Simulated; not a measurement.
# Na4Zr2Se5S, a composed functional: a self-consistent calculation at fixed positions

Program: an electronic-structure code (development build), plane waves with its own PAW datasets. The cell is a crystal's, with a point defect. It was generated, and needn't be a real material.

## Input

Lengths are in Å, energies in eV and positions fractional. Keys for the starting density, mixing and convergence are left out.

```yaml
crystal:
  lattice:
    - [7.078847, -0.051758, -0.02345]
    - [3.584305, -6.113645, -0.081934]
    - [2.415125, -0.097804, -6.967925]
  atoms:
    - { symbol: Na, position: [0.977588, 0.994748, 0.02645] }
    - { symbol: Na, position: [0.172431, 0.689747, 0.483091] }
    - { symbol: Na, position: [0.849403, 0.328117, 0.500142] }
    - { symbol: Zr, position: [0.682858, 0.645772, 0.013066] }
    - { symbol: Zr, position: [0.336294, 0.322416, 0.009299] }
    - { symbol: Na, position: [0.496845, 0.987686, 0.504992] }
    - { symbol: Se, position: [0.921884, 0.64901, 0.236051] }
    - { symbol: Se, position: [0.432788, 0.632548, 0.773088] }
    - { symbol: Se, position: [0.085676, 0.35355, 0.775522] }
    - { symbol: Se, position: [0.563278, 0.350527, 0.227188] }
    - { symbol: S, position: [0.284478, 0.001797, 0.218079] }
    - { symbol: Se, position: [0.719271, 0.002632, 0.782807] }
kpoints:
  mp_grid: { grid: [3, 3, 3], shift: [0.0, 0.5, 0.0] }
magnetization:
  spin_polarized: false
scf:
  occupations: { method: cold, width: 0.1302 }
  lower_state_search: "off"
hamiltonian:
  pseudopotentials: { kind: paw }
  xc: { exchange: r2scan, correlation: pbesol }
basis:
  ecutwfc: 500
```

## Result

- Free energy: -42714.0969 eV per cell, -3559.5081 eV per atom (its zero depends on the PAW datasets)
- Energy extrapolated to zero smearing: -42714.0969 eV per cell
- Valence electrons: 146
- k-points at the start of the run: 14
- Spin: not polarised

Electrons near each atom are the smooth valence density's integral over a sphere (radii in Å: Na 1.40, Zr 1.40, Se 1.40, S 1.32). The spheres may overlap, only waves up to 11 Å⁻¹ are summed, and the values aren't ionic charges.

| Atom | Electrons |
|---|---|
| Na 1 | 8.28 |
| Na 2 | 8.21 |
| Na 3 | 8.21 |
| Zr 4 | 9.64 |
| Zr 5 | 9.70 |
| Na 6 | 8.21 |
| Se 7 | 15.17 |
| Se 8 | 15.12 |
| Se 9 | 15.13 |
| Se 10 | 15.19 |
| S 11 | 5.37 |
| Se 12 | 15.13 |

Long-wave Fourier components of the smooth valence density, as its integral over the cell times exp(-iG·r), in electrons:

| h k l | d, Å | Re | Im |
|---|---|---|---|
| 0 0 1 | 6.958 | 15.6 | 5.93 |
| 0 1 0 | 6.086 | -16.9 | -0.85 |
| 1 1 0 | 5.872 | -5.39 | 11.0 |
| 1 0 0 | 5.841 | -5.54 | 9.25 |
| 1 1 1 | 5.353 | 4.01 | 2.55 |
| 1 0 1 | 5.250 | 4.01 | 0.20 |
| 0 1 1 | 4.634 | -1.33 | 5.11 |
| 0 1 -1 | 4.530 | -4.85 | -10.1 |
| 1 0 -1 | 3.964 | -7.53 | 6.47 |
| 1 1 -1 | 3.940 | -7.66 | 6.62 |
| 2 1 1 | 3.495 | -8.18 | -7.25 |
| 1 1 2 | 3.490 | 2.18 | -12.7 |
| 0 0 2 | 3.479 | -19.4 | 2.10 |
| 1 2 0 | 3.478 | -2.68 | 12.3 |

This state isn't known to be the ground state.
